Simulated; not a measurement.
# Fe2Ge2Pr, r2SCAN: a self-consistent calculation at fixed positions

Program: an electronic-structure code (development build), plane waves with its own PAW datasets. The cell matches entry 1541198 of the Crystallography Open Database, at 0.988 times its volume per atom.

## Input

Lengths are in Å, energies in eV and positions fractional. Keys for the starting density, mixing and convergence are left out.

```yaml
crystal:
  lattice:
    - [-2.02605179, 2.02605179, 5.21575141]
    - [2.02605179, -2.02605179, 5.21575141]
    - [2.02605179, 2.02605179, -5.21575141]
  atoms:
    - { symbol: Fe, position: [0.75, 0.25, 0.5] }
    - { symbol: Fe, position: [0.25, 0.75, 0.5] }
    - { symbol: Ge, position: [0.372, 0.372, 0.0] }
    - { symbol: Ge, position: [0.628, 0.628, 0.0] }
    - { symbol: Pr, position: [0.0, 0.0, 0.0] }
kpoints:
  mp_grid: { grid: [5, 5, 6], shift: [0.5, 0.5, 0.0] }
magnetization:
  spin_polarized: true
scf:
  occupations: { method: gaussian, width: 0.033 }
hamiltonian:
  pseudopotentials: { kind: paw }
  xc: r2scan
basis:
  ecutwfc: 500
```

## Result

- Free energy: -24528.2771 eV per cell, -4905.6554 eV per atom (its zero depends on the PAW datasets)
- Energy extrapolated to zero smearing: -24528.2762 eV per cell
- Valence electrons: 73
- k-points at the start of the run: 48
- Spin: collinear
- Total spin moment of the cell: about 7.1 μB

Electrons near each atom are the smooth valence density's integral over a sphere (radii in Å: Fe 1.40, Ge 1.40, Pr 1.40). The spheres may overlap, only waves up to 11 Å⁻¹ are summed, and the values aren't ionic charges. The spin moments are the program's own, from other spheres that don't overlap.

| Atom | Electrons | Spin moment, μB |
|---|---|---|
| Fe 1 | 15.76 | 2.58 |
| Fe 2 | 15.76 | 2.58 |
| Ge 3 | 13.42 | -0.08 |
| Ge 4 | 13.42 | -0.08 |
| Pr 5 | 10.49 | 2.07 |

Long-wave Fourier components of the smooth valence density, as its integral over the cell times exp(-iG·r), in electrons:

| h k l | d, Å | Re | Im |
|---|---|---|---|
| 1 1 -1 | 5.216 | -19.7 | 0.00 |
| 1 0 -1 | 3.777 | -7.76 | 0.00 |
| 0 1 0 | 3.777 | -7.76 | 0.00 |
| 0 1 -1 | 3.777 | -7.76 | 0.00 |
| 1 0 0 | 3.777 | -7.76 | 0.00 |
| 0 0 1 | 2.865 | 1.83 | 0.00 |
| 1 -1 0 | 2.865 | 1.81 | 0.00 |
| 2 1 -2 | 2.639 | 18.0 | 0.00 |
| 1 2 -2 | 2.639 | 18.0 | 0.00 |
| 1 2 -1 | 2.639 | 18.0 | 0.00 |
| 2 1 -1 | 2.639 | 18.0 | 0.00 |
| 2 2 -2 | 2.608 | 7.44 | 0.00 |
| 0 2 -1 | 2.511 | 23.8 | 0.00 |
| 1 1 0 | 2.511 | 23.9 | 0.00 |

A later search on this cell and these settings reached a state 12 meV per atom lower, so the state above isn't the ground state. An open f shell has many self-consistent states, and a run often ends in a higher one.
